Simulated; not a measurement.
# VO4Ca2, r2SCAN: a self-consistent calculation at fixed positions

Program: an electronic-structure code (development build), plane waves with its own PAW datasets. The cell is a known structure type with other elements put in, at an estimated volume. It was generated, and needn't be a real material.

## Input

Lengths are in Å, energies in eV and positions fractional. Keys for the starting density, mixing and convergence are left out.

```yaml
crystal:
  lattice:
    - [0.0, 3.65295967, 0.0]
    - [3.65295967, 0.0, 0.0]
    - [1.82647983, 1.82647983, -5.90111633]
  atoms:
    - { symbol: V, position: [0.0, 0.0, 0.0] }
    - { symbol: O, position: [0.5, 0.0, 0.0] }
    - { symbol: O, position: [0.0, 0.5, 0.0] }
    - { symbol: O, position: [0.146, 0.146, 0.708] }
    - { symbol: O, position: [0.854, 0.854, 0.292] }
    - { symbol: Ca, position: [0.354, 0.354, 0.292] }
    - { symbol: Ca, position: [0.646, 0.646, 0.708] }
kpoints:
  mp_grid: { grid: [5, 5, 3], shift: [0.0, 0.0, 0.0] }
magnetization:
  spin_polarized: true
scf:
  occupations: { method: fermi_dirac }
hamiltonian:
  pseudopotentials: { kind: paw }
  xc: r2scan
basis:
  ecutwfc: 500
```

## Result

- Free energy: -8844.1524 eV per cell, -1263.4503 eV per atom (its zero depends on the PAW datasets)
- Energy extrapolated to zero smearing: -8844.1129 eV per cell
- Valence electrons: 57
- k-points at the start of the run: 24
- Spin: collinear
- Total spin moment of the cell: about 0.9 μB

Electrons near each atom are the smooth valence density's integral over a sphere (radii in Å: V 1.40, O 0.95, Ca 1.40). The spheres may overlap, only waves up to 11 Å⁻¹ are summed, and the values aren't ionic charges. The spin moments are the program's own, from other spheres that don't overlap.

| Atom | Electrons | Spin moment, μB |
|---|---|---|
| V 1 | 15.32 | 0.58 |
| O 2 | 5.92 | -0.01 |
| O 3 | 5.92 | -0.01 |
| O 4 | 5.83 | 0.01 |
| O 5 | 5.83 | 0.01 |
| Ca 6 | 8.52 | 0.01 |
| Ca 7 | 8.52 | 0.01 |

Long-wave Fourier components of the smooth valence density, as its integral over the cell times exp(-iG·r), in electrons:

| h k l | d, Å | Re | Im |
|---|---|---|---|
| 0 0 1 | 5.901 | 15.3 | 0.00 |
| 0 1 0 | 3.490 | 7.39 | 0.00 |
| 0 1 1 | 3.490 | 7.39 | 0.00 |
| 1 0 0 | 3.490 | 7.39 | 0.00 |
| 1 0 1 | 3.490 | 7.39 | 0.00 |
| 0 0 2 | 2.951 | -0.32 | 0.00 |
| 0 1 2 | 2.677 | 9.11 | 0.00 |
| 0 1 -1 | 2.677 | 9.11 | 0.00 |
| 1 0 2 | 2.677 | 9.11 | 0.00 |
| 1 0 -1 | 2.677 | 9.11 | 0.00 |
| 1 1 1 | 2.583 | 17.2 | 0.00 |
| 1 -1 0 | 2.583 | 17.2 | 0.00 |
| 1 1 0 | 2.366 | -5.16 | 0.00 |
| 1 1 2 | 2.366 | -5.16 | 0.00 |

This state isn't known to be the ground state.
